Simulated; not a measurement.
# H4Co4Si4, PBE: a self-consistent calculation at fixed positions

Program: an electronic-structure code (development build), plane waves with its own PAW datasets. The cell is a known structure type with other elements put in, then strained and with its atoms displaced. It was generated, and needn't be a real material.

## Input

Lengths are in Å, energies in eV and positions fractional. Keys for the starting density, mixing and convergence are left out.

```yaml
crystal:
  lattice:
    - [5.633271, 0.069261, -0.025217]
    - [0.039499, 3.164121, -0.025094]
    - [-0.029262, -0.051061, 6.482475]
  atoms:
    - { symbol: H, position: [0.016268, 0.271369, 0.185269] }
    - { symbol: H, position: [0.479304, 0.740922, 0.687163] }
    - { symbol: H, position: [0.507337, 0.248876, 0.33732] }
    - { symbol: H, position: [0.976252, 0.764691, 0.830362] }
    - { symbol: Co, position: [0.136405, 0.281708, 0.553518] }
    - { symbol: Co, position: [0.357501, 0.774189, 0.056335] }
    - { symbol: Co, position: [0.634617, 0.245191, 0.931758] }
    - { symbol: Co, position: [0.860984, 0.757332, 0.451413] }
    - { symbol: Si, position: [0.784556, 0.238721, 0.616174] }
    - { symbol: Si, position: [0.727854, 0.780509, 0.116827] }
    - { symbol: Si, position: [0.282925, 0.249314, 0.849041] }
    - { symbol: Si, position: [0.240984, 0.706908, 0.385036] }
kpoints:
  mp_grid: { grid: [3, 6, 3], shift: [0.5, 0.0, 0.0] }
magnetization:
  spin_polarized: false
scf:
  occupations: { method: fermi_dirac }
  lower_state_search: "off"
hamiltonian:
  pseudopotentials: { kind: paw }
  xc: pbe
basis:
  ecutwfc: 420
```

## Result

- Free energy: -23100.3406 eV per cell, -1925.0284 eV per atom (its zero depends on the PAW datasets)
- Energy extrapolated to zero smearing: -23100.2363 eV per cell
- Valence electrons: 88
- k-points at the start of the run: 28
- Spin: not polarised

Electrons near each atom are the smooth valence density's integral over a sphere (radii in Å: H 0.66, Co 1.39, Si 1.40). The spheres may overlap, only waves up to 11 Å⁻¹ are summed, and the values aren't ionic charges.

| Atom | Electrons |
|---|---|
| H 1 | 0.49 |
| H 2 | 0.50 |
| H 3 | 0.50 |
| H 4 | 0.49 |
| Co 5 | 18.09 |
| Co 6 | 17.56 |
| Co 7 | 17.79 |
| Co 8 | 17.86 |
| Si 9 | 4.91 |
| Si 10 | 4.30 |
| Si 11 | 4.46 |
| Si 12 | 4.57 |

Long-wave Fourier components of the smooth valence density, as its integral over the cell times exp(-iG·r), in electrons:

| h k l | d, Å | Re | Im |
|---|---|---|---|
| 0 0 1 | 6.482 | -1.36 | 2.06 |
| 1 0 0 | 5.632 | -0.07 | -0.38 |
| 1 0 -1 | 4.270 | -33.6 | -0.04 |
| 1 0 1 | 4.233 | -35.9 | -1.07 |
| 0 0 2 | 3.241 | 38.3 | 0.84 |
| 0 1 0 | 3.163 | 0.33 | -0.05 |
| 0 1 -1 | 2.860 | -13.3 | 1.47 |
| 0 1 1 | 2.825 | 21.5 | -1.10 |
| 1 0 -2 | 2.820 | 22.7 | 1.53 |
| 2 0 0 | 2.816 | -9.14 | 0.25 |
| 1 0 2 | 2.799 | -19.3 | -2.29 |
| 1 1 0 | 2.787 | -2.60 | 2.11 |
| 1 -1 0 | 2.729 | -2.68 | 1.12 |
| 2 0 -1 | 2.591 | -14.9 | -0.35 |

This state isn't known to be the ground state.
